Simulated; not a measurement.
# Fe4Cr3P4, LDA: a self-consistent calculation at fixed positions

Program: an electronic-structure code (development build), plane waves with its own PAW datasets. The cell is a crystal's, with a point defect. It was generated, and needn't be a real material.

## Input

Lengths are in Å, energies in eV and positions fractional. Keys for the starting density, mixing and convergence are left out.

```yaml
crystal:
  lattice:
    - [5.627397, 0.074301, 0.090088]
    - [0.045462, 3.391326, -0.156047]
    - [0.102829, -0.291108, 6.635172]
  atoms:
    - { symbol: Fe, position: [0.13524, 0.32069, 0.560883] }
    - { symbol: Fe, position: [0.331448, 0.729048, 0.046464] }
    - { symbol: Fe, position: [0.659666, 0.197829, 0.951462] }
    - { symbol: Fe, position: [0.84783, 0.775515, 0.481425] }
    - { symbol: Cr, position: [0.454733, 0.774808, 0.6698] }
    - { symbol: Cr, position: [0.512689, 0.264782, 0.316937] }
    - { symbol: Cr, position: [0.956793, 0.769573, 0.816121] }
    - { symbol: P, position: [0.731776, 0.279961, 0.647243] }
    - { symbol: P, position: [0.774195, 0.692312, 0.099787] }
    - { symbol: P, position: [0.238745, 0.212534, 0.853741] }
    - { symbol: P, position: [0.180425, 0.707832, 0.371815] }
kpoints:
  mp_grid: { grid: [3, 5, 3], shift: [0.0, 0.5, 0.5] }
magnetization:
  spin_polarized: false
scf:
  occupations: { method: fermi_dirac }
  lower_state_search: "off"
hamiltonian:
  pseudopotentials: { kind: paw }
  xc: lda
basis:
  ecutwfc: 420
```

## Result

- Free energy: -30555.5226 eV per cell, -2777.7748 eV per atom (its zero depends on the PAW datasets)
- Energy extrapolated to zero smearing: -30555.3027 eV per cell
- Valence electrons: 126
- k-points at the start of the run: 23
- Spin: not polarised

Electrons near each atom are the smooth valence density's integral over a sphere (radii in Å: Fe 1.40, Cr 1.40, P 1.39). The spheres may overlap, only waves up to 11 Å⁻¹ are summed, and the values aren't ionic charges.

| Atom | Electrons |
|---|---|
| Fe 1 | 17.21 |
| Fe 2 | 16.38 |
| Fe 3 | 17.08 |
| Fe 4 | 17.12 |
| Cr 5 | 14.16 |
| Cr 6 | 13.53 |
| Cr 7 | 14.46 |
| P 8 | 6.03 |
| P 9 | 5.42 |
| P 10 | 5.72 |
| P 11 | 5.96 |

Long-wave Fourier components of the smooth valence density, as its integral over the cell times exp(-iG·r), in electrons:

| h k l | d, Å | Re | Im |
|---|---|---|---|
| 0 0 1 | 6.612 | -5.87 | 16.3 |
| 1 0 0 | 5.624 | -7.16 | 1.65 |
| 1 0 1 | 4.356 | -16.3 | 12.8 |
| 1 0 -1 | 4.215 | -13.9 | -10.4 |
| 0 1 0 | 3.380 | -0.38 | 11.4 |
| 0 0 2 | 3.306 | 21.4 | 1.13 |
| 0 1 -1 | 3.126 | 14.0 | -1.41 |
| 1 1 0 | 2.935 | -0.26 | 18.7 |
| 0 1 1 | 2.905 | -3.42 | 5.36 |
| 1 0 2 | 2.893 | -10.1 | 6.16 |
| 1 -1 0 | 2.861 | -5.71 | -1.56 |
| 2 0 0 | 2.812 | 3.09 | 5.67 |
| 1 0 -2 | 2.809 | 24.1 | -1.54 |
| 1 1 -1 | 2.745 | 21.6 | 7.94 |

This state isn't known to be the ground state.
